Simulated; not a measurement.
# Si4La4Ru4, r2SCAN: a self-consistent calculation at fixed positions

Program: an electronic-structure code (development build), plane waves with its own PAW datasets. The cell is strained, with displaced atoms. It was generated, and needn't be a real material.

## Input

Lengths are in Å, energies in eV and positions fractional. Keys for the starting density, mixing and convergence are left out.

```yaml
crystal:
  lattice:
    - [8.539906, -0.179017, -0.117558]
    - [-0.089508, 4.294147, -0.049268]
    - [-0.098798, -0.082811, 7.034434]
  atoms:
    - { symbol: Si, position: [0.124799, 0.257294, 0.178187] }
    - { symbol: Si, position: [0.615781, 0.242544, 0.180598] }
    - { symbol: Si, position: [0.373813, 0.750479, 0.823534] }
    - { symbol: Si, position: [0.874394, 0.759611, 0.82805] }
    - { symbol: La, position: [0.128958, 0.250628, 0.67693] }
    - { symbol: La, position: [0.619249, 0.244821, 0.684213] }
    - { symbol: La, position: [0.372967, 0.757743, 0.310927] }
    - { symbol: La, position: [0.879228, 0.750458, 0.327779] }
    - { symbol: Ru, position: [0.374157, 0.25014, 0.995452] }
    - { symbol: Ru, position: [0.877171, 0.250521, 0.994461] }
    - { symbol: Ru, position: [0.120544, 0.758333, 0.003319] }
    - { symbol: Ru, position: [0.626613, 0.757931, 0.995449] }
kpoints:
  mp_grid: { grid: [2, 4, 3], shift: [0.0, 0.0, 0.0] }
magnetization:
  spin_polarized: false
scf:
  occupations: { method: fermi_dirac }
  lower_state_search: "off"
hamiltonian:
  pseudopotentials: { kind: paw }
  xc: r2scan
basis:
  ecutwfc: 500
```

## Result

- Free energy: -51187.5266 eV per cell, -4265.6272 eV per atom (its zero depends on the PAW datasets)
- Energy extrapolated to zero smearing: -51187.3689 eV per cell
- Valence electrons: 124
- k-points at the start of the run: 14
- Spin: not polarised

Electrons near each atom are the smooth valence density's integral over a sphere (radii in Å: Si 1.40, La 1.40, Ru 1.40). The spheres may overlap, only waves up to 11 Å⁻¹ are summed, and the values aren't ionic charges.

| Atom | Electrons |
|---|---|
| Si 1 | 3.67 |
| Si 2 | 3.60 |
| Si 3 | 3.68 |
| Si 4 | 3.75 |
| La 5 | 8.26 |
| La 6 | 8.27 |
| La 7 | 8.28 |
| La 8 | 8.23 |
| Ru 9 | 15.40 |
| Ru 10 | 15.34 |
| Ru 11 | 15.38 |
| Ru 12 | 15.36 |

Long-wave Fourier components of the smooth valence density, as its integral over the cell times exp(-iG·r), in electrons:

| h k l | d, Å | Re | Im |
|---|---|---|---|
| 1 0 0 | 8.532 | 0.33 | -0.63 |
| 0 0 1 | 7.031 | 49.1 | 0.96 |
| 1 0 -1 | 5.503 | 0.72 | 0.78 |
| 1 0 1 | 5.351 | -0.96 | -0.56 |
| 0 1 0 | 4.290 | 1.87 | -0.05 |
| 2 0 0 | 4.266 | 1.17 | 0.03 |
| 1 -1 0 | 3.900 | 0.26 | -0.49 |
| 1 1 0 | 3.770 | -0.98 | 0.76 |
| 0 1 -1 | 3.702 | -12.9 | 0.11 |
| 2 0 -1 | 3.694 | -12.1 | 0.39 |
| 0 1 1 | 3.624 | 14.7 | 0.08 |
| 2 0 1 | 3.602 | 12.9 | -0.12 |
| 0 0 2 | 3.515 | 26.4 | 1.66 |
| 1 -1 1 | 3.423 | -0.34 | 1.03 |

This state isn't known to be the ground state.
